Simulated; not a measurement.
# Lu2I2O2, a composed functional: a self-consistent calculation at fixed positions

Program: an electronic-structure code (development build), plane waves with its own PAW datasets. The cell is strained, with displaced atoms. It was generated, and needn't be a real material.

## Input

Lengths are in Å, energies in eV and positions fractional. Keys for the starting density, mixing and convergence are left out.

```yaml
crystal:
  lattice:
    - [3.78716, -0.015875, -0.00548]
    - [-0.015875, 3.885394, 0.017067]
    - [-0.013051, 0.040646, 9.026146]
  atoms:
    - { symbol: Lu, position: [0.759748, 0.755306, 0.383395] }
    - { symbol: Lu, position: [0.248916, 0.238944, 0.617776] }
    - { symbol: I, position: [0.241404, 0.253014, 0.177644] }
    - { symbol: I, position: [0.746306, 0.742461, 0.819043] }
    - { symbol: O, position: [0.74019, 0.26501, 0.495983] }
    - { symbol: O, position: [0.245881, 0.771028, 0.49986] }
kpoints:
  mp_grid: { grid: [3, 3, 1], shift: [0, 0, 0] }
magnetization:
  spin_polarized: false
scf:
  occupations: { method: fermi_dirac }
hamiltonian:
  pseudopotentials: { kind: paw }
  xc:
    exchange: pbe
    correlation: pbe
    exx: { coeff: 0.406, omega: 0.174 }
basis:
  ecutwfc: 420
```

## Result

The hybrid ran on the mesh above. Its free energy and density were then corrected to a 5×5×2 mesh, by adding the change that a PBE run showed between the two meshes.

- Free energy: -45651.6533 eV per cell, -7608.6089 eV per atom (its zero depends on the PAW datasets)
- Valence electrons: 96
- k-points at the start of the run: 5
- Spin: not polarised

Electrons near each atom are the smooth valence density's integral over a sphere (radii in Å: Lu 1.40, I 1.40, O 0.95). The spheres may overlap, only waves up to 11 Å⁻¹ are summed, and the values aren't ionic charges.

| Atom | Electrons |
|---|---|
| Lu 1 | 23.02 |
| Lu 2 | 22.99 |
| I 3 | 15.20 |
| I 4 | 15.20 |
| O 5 | 5.87 |
| O 6 | 5.88 |

Long-wave Fourier components of the smooth valence density, as its integral over the cell times exp(-iG·r), in electrons:

| h k l | d, Å | Re | Im |
|---|---|---|---|
| 0 0 1 | 9.026 | -33.0 | 0.10 |
| 0 0 2 | 4.513 | -1.73 | -0.10 |
| 0 1 0 | 3.885 | 1.39 | 0.00 |
| 1 0 0 | 3.787 | 1.50 | -0.03 |
| 0 1 1 | 3.580 | 2.02 | -0.17 |
| 0 1 -1 | 3.557 | -5.92 | -0.49 |
| 1 0 -1 | 3.496 | -4.91 | 1.20 |
| 1 0 1 | 3.489 | 3.72 | -1.74 |
| 0 0 3 | 3.009 | -8.32 | -1.21 |
| 0 1 2 | 2.957 | -48.4 | -0.91 |
| 0 1 -2 | 2.932 | 49.7 | 0.75 |
| 1 0 -2 | 2.905 | 48.8 | -0.40 |
| 1 0 2 | 2.897 | -49.2 | 0.21 |
| 1 -1 0 | 2.723 | 42.3 | -2.37 |

This state isn't known to be the ground state.
